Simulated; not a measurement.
# Br6Cs2Ga, PBE: a self-consistent calculation at fixed positions

Program: an electronic-structure code (development build), plane waves with its own PAW datasets. The cell is a known structure type with other elements put in, then strained and with its atoms displaced. It was generated, and needn't be a real material.

## Input

Lengths are in Å, energies in eV and positions fractional. Keys for the starting density, mixing and convergence are left out.

```yaml
crystal:
  lattice:
    - [-0.140266, 5.592701, 5.479909]
    - [5.513943, -0.076173, 5.415817]
    - [5.550875, 5.565541, -0.113105]
  atoms:
    - { symbol: Br, position: [0.759701, 0.244831, 0.252974] }
    - { symbol: Br, position: [0.271516, 0.753358, 0.240591] }
    - { symbol: Br, position: [0.245222, 0.737928, 0.767406] }
    - { symbol: Br, position: [0.768339, 0.243295, 0.725735] }
    - { symbol: Br, position: [0.247037, 0.245654, 0.762509] }
    - { symbol: Br, position: [0.752013, 0.773138, 0.240807] }
    - { symbol: Cs, position: [0.271976, 0.239493, 0.240231] }
    - { symbol: Cs, position: [0.756256, 0.736896, 0.758338] }
    - { symbol: Ga, position: [0.01133, 0.995496, 0.997861] }
kpoints:
  mp_grid: { grid: [3, 3, 3], shift: [0.5, 0.5, 0.5] }
magnetization:
  spin_polarized: false
scf:
  occupations: { method: fermi_dirac }
  lower_state_search: "off"
hamiltonian:
  pseudopotentials: { kind: paw }
  xc: pbe
basis:
  ecutwfc: 420
```

## Result

- Free energy: -31833.2682 eV per cell, -3537.0298 eV per atom (its zero depends on the PAW datasets)
- Energy extrapolated to zero smearing: -31833.1267 eV per cell
- Valence electrons: 73
- k-points at the start of the run: 14
- Spin: not polarised

Electrons near each atom are the smooth valence density's integral over a sphere (radii in Å: Br 1.40, Cs 1.40, Ga 1.40). The spheres may overlap, only waves up to 11 Å⁻¹ are summed, and the values aren't ionic charges.

| Atom | Electrons |
|---|---|
| Br 1 | 5.94 |
| Br 2 | 5.95 |
| Br 3 | 5.97 |
| Br 4 | 5.94 |
| Br 5 | 5.97 |
| Br 6 | 5.97 |
| Cs 7 | 6.68 |
| Cs 8 | 6.68 |
| Ga 9 | 11.51 |

Long-wave Fourier components of the smooth valence density, as its integral over the cell times exp(-iG·r), in electrons:

| h k l | d, Å | Re | Im |
|---|---|---|---|
| 1 0 0 | 6.525 | 11.6 | -0.77 |
| 0 0 1 | 6.484 | 13.2 | 0.06 |
| 0 1 0 | 6.424 | 12.6 | 0.25 |
| 1 1 1 | 6.309 | 10.7 | -0.35 |
| 1 0 1 | 5.616 | 9.65 | -0.34 |
| 0 1 1 | 5.600 | 9.59 | 0.11 |
| 1 1 0 | 5.502 | 9.69 | -0.52 |
| 1 -1 0 | 4.003 | 10.7 | -0.24 |
| 1 0 -1 | 3.989 | 10.6 | -4.20 |
| 0 1 -1 | 3.949 | 10.8 | 2.99 |
| 1 1 2 | 3.929 | 10.8 | -0.91 |
| 2 1 1 | 3.912 | 10.7 | -0.60 |
| 1 2 1 | 3.863 | 10.7 | 1.37 |
| 1 -1 -1 | 3.417 | 10.1 | -1.30 |

This state isn't known to be the ground state.
